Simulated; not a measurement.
# Ge2Ru2Yb, PBE with spin-orbit coupling: a self-consistent calculation at fixed positions

Program: an electronic-structure code (development build), plane waves with its own PAW datasets. The cell matches entry 1538038 of the Crystallography Open Database, at 1.046 times its volume per atom.

## Input

Lengths are in Å, energies in eV and positions fractional. Keys for the starting density, mixing and convergence are left out.

```yaml
crystal:
  lattice:
    - [-2.1333902, 2.1333902, 4.95557661]
    - [2.1333902, -2.1333902, 4.95557661]
    - [2.1333902, 2.1333902, -4.95557661]
  atoms:
    - { symbol: Ge, position: [0.375, 0.375, 0.0] }
    - { symbol: Ge, position: [0.625, 0.625, 0.0] }
    - { symbol: Ru, position: [0.75, 0.25, 0.5], spin: 2, spin_axis: [0.36771, 0.36771, -0.85415] }
    - { symbol: Ru, position: [0.25, 0.75, 0.5], spin: 2, spin_axis: [0.36771, 0.36771, -0.85415] }
    - { symbol: Yb, position: [0.0, 0.0, 0.0], spin: 1, spin_axis: [0.36771, 0.36771, -0.85415] }
kpoints:
  mp_grid: { grid: [5, 5, 6], shift: [0.5, 0.5, 0.5] }
magnetization:
  noncollinear: true
  spin_orbit: true
scf:
  occupations: { method: fermi_dirac }
hamiltonian:
  pseudopotentials: { kind: paw_fr }
  xc: pbe
basis:
  ecutwfc: 420
```

## Result

- Free energy: -34164.4121 eV per cell, -6832.8824 eV per atom (its zero depends on the PAW datasets)
- Energy extrapolated to zero smearing: -34164.2955 eV per cell
- Valence electrons: 84
- k-points at the start of the run: 45
- Spin: spinor wavefunctions, with every site's spin moment under 0.01 μB

Electrons near each atom are the smooth valence density's integral over a sphere (radii in Å: Ge 1.40, Ru 1.40, Yb 1.40). The spheres may overlap, only waves up to 11 Å⁻¹ are summed, and the values aren't ionic charges.

| Atom | Electrons |
|---|---|
| Ge 1 | 13.45 |
| Ge 2 | 13.45 |
| Ru 3 | 15.32 |
| Ru 4 | 15.32 |
| Yb 5 | 21.91 |

Long-wave Fourier components of the smooth valence density, as its integral over the cell times exp(-iG·r), in electrons:

| h k l | d, Å | Re | Im |
|---|---|---|---|
| 1 1 -1 | 4.956 | -6.10 | 0.00 |
| 0 1 0 | 3.919 | 3.13 | 0.00 |
| 0 1 -1 | 3.919 | 3.13 | 0.00 |
| 1 0 0 | 3.919 | 3.13 | 0.00 |
| 1 0 -1 | 3.919 | 3.13 | 0.00 |
| 0 0 1 | 3.017 | 16.4 | 0.00 |
| 1 -1 0 | 3.017 | 16.4 | 0.00 |
| 1 2 -2 | 2.612 | 27.5 | 0.00 |
| 1 2 -1 | 2.612 | 27.5 | 0.00 |
| 2 1 -1 | 2.612 | 27.5 | 0.00 |
| 2 1 -2 | 2.612 | 27.5 | 0.00 |
| 0 2 -1 | 2.577 | 31.3 | 0.00 |
| 1 1 0 | 2.577 | 31.3 | 0.00 |
| 2 0 -1 | 2.577 | 31.3 | 0.00 |

This state isn't known to be the ground state.
